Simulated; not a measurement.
# YbClO4Bi2, PBE +U: a self-consistent calculation at fixed positions

Program: an electronic-structure code (development build), plane waves with its own PAW datasets. The cell is a known structure type with other elements put in, at an estimated volume. It was generated, and needn't be a real material.

## Input

Lengths are in Å, energies in eV and positions fractional. Keys for the starting density, mixing and convergence are left out.

```yaml
crystal:
  lattice:
    - [3.835337, 0.0, 0.0]
    - [0.0, 3.835337, 0.0]
    - [0.0, 0.0, 8.852771]
  atoms:
    - { symbol: Yb, position: [0.0, 0.0, 0.0] }
    - { symbol: Cl, position: [0.0, 0.0, 0.5] }
    - { symbol: O, position: [0.5, 0.0, 0.847] }
    - { symbol: O, position: [0.0, 0.5, 0.847] }
    - { symbol: O, position: [0.5, 0.0, 0.153] }
    - { symbol: O, position: [0.0, 0.5, 0.153] }
    - { symbol: Bi, position: [0.5, 0.5, 0.7191] }
    - { symbol: Bi, position: [0.5, 0.5, 0.2809] }
kpoints:
  mp_grid: { grid: [5, 5, 2], shift: [0.0, 0.0, 0.5] }
magnetization:
  spin_polarized: true
scf:
  occupations: { method: methfessel_paxton, width: 0.1795 }
hamiltonian:
  pseudopotentials: { kind: paw }
  xc: pbe
  hubbard:
    projectors: atomic
    sites: [{ species: Yb, l: f, u_eff: 3.03 }]
    double_counting: amf
basis:
  ecutwfc: 420
```

## Result

- Free energy: -41942.9294 eV per cell, -5242.8662 eV per atom (its zero depends on the PAW datasets)
- Energy extrapolated to zero smearing: -41942.9294 eV per cell
- Valence electrons: 85
- k-points at the start of the run: 6
- Spin: collinear
- Total spin moment of the cell: about -1.0 μB

Electrons near each atom are the smooth valence density's integral over a sphere (radii in Å: Yb 1.40, Cl 1.28, O 0.95, Bi 1.40). The spheres may overlap, only waves up to 11 Å⁻¹ are summed, and the values aren't ionic charges. The spin moments are the program's own, from other spheres that don't overlap.

| Atom | Electrons | Spin moment, μB |
|---|---|---|
| Yb 1 | 21.99 | -0.96 |
| Cl 2 | 6.20 | 0.00 |
| O 3 | 5.71 | -0.01 |
| O 4 | 5.71 | -0.01 |
| O 5 | 5.71 | -0.01 |
| O 6 | 5.71 | -0.01 |
| Bi 7 | 12.75 | 0.00 |
| Bi 8 | 12.75 | 0.00 |

Eigenvalues of the Hubbard occupation matrices (spin up; spin down):

- Yb 1 4f: 0.07 1.00 1.00 1.00 1.00 1.00 1.00; 1.00 1.00 1.00 1.00 1.00 1.00 1.00

Long-wave Fourier components of the smooth valence density, as its integral over the cell times exp(-iG·r), in electrons:

| h k l | d, Å | Re | Im |
|---|---|---|---|
| 0 0 1 | 8.853 | 24.2 | 0.00 |
| 0 0 2 | 4.426 | -2.43 | 0.00 |
| 0 1 0 | 3.835 | 3.77 | 0.00 |
| 1 0 0 | 3.835 | 3.77 | 0.00 |
| 0 1 1 | 3.519 | 17.1 | 0.00 |
| 0 1 -1 | 3.519 | 17.1 | 0.00 |
| 1 0 1 | 3.519 | 17.1 | 0.00 |
| 1 0 -1 | 3.519 | 17.1 | 0.00 |
| 0 0 3 | 2.951 | 3.86 | 0.00 |
| 0 1 2 | 2.899 | 33.3 | 0.00 |
| 0 1 -2 | 2.899 | 33.3 | 0.00 |
| 1 0 2 | 2.899 | 33.3 | 0.00 |
| 1 0 -2 | 2.899 | 33.3 | 0.00 |
| 1 1 0 | 2.712 | 15.4 | 0.00 |

This state isn't known to be the ground state.
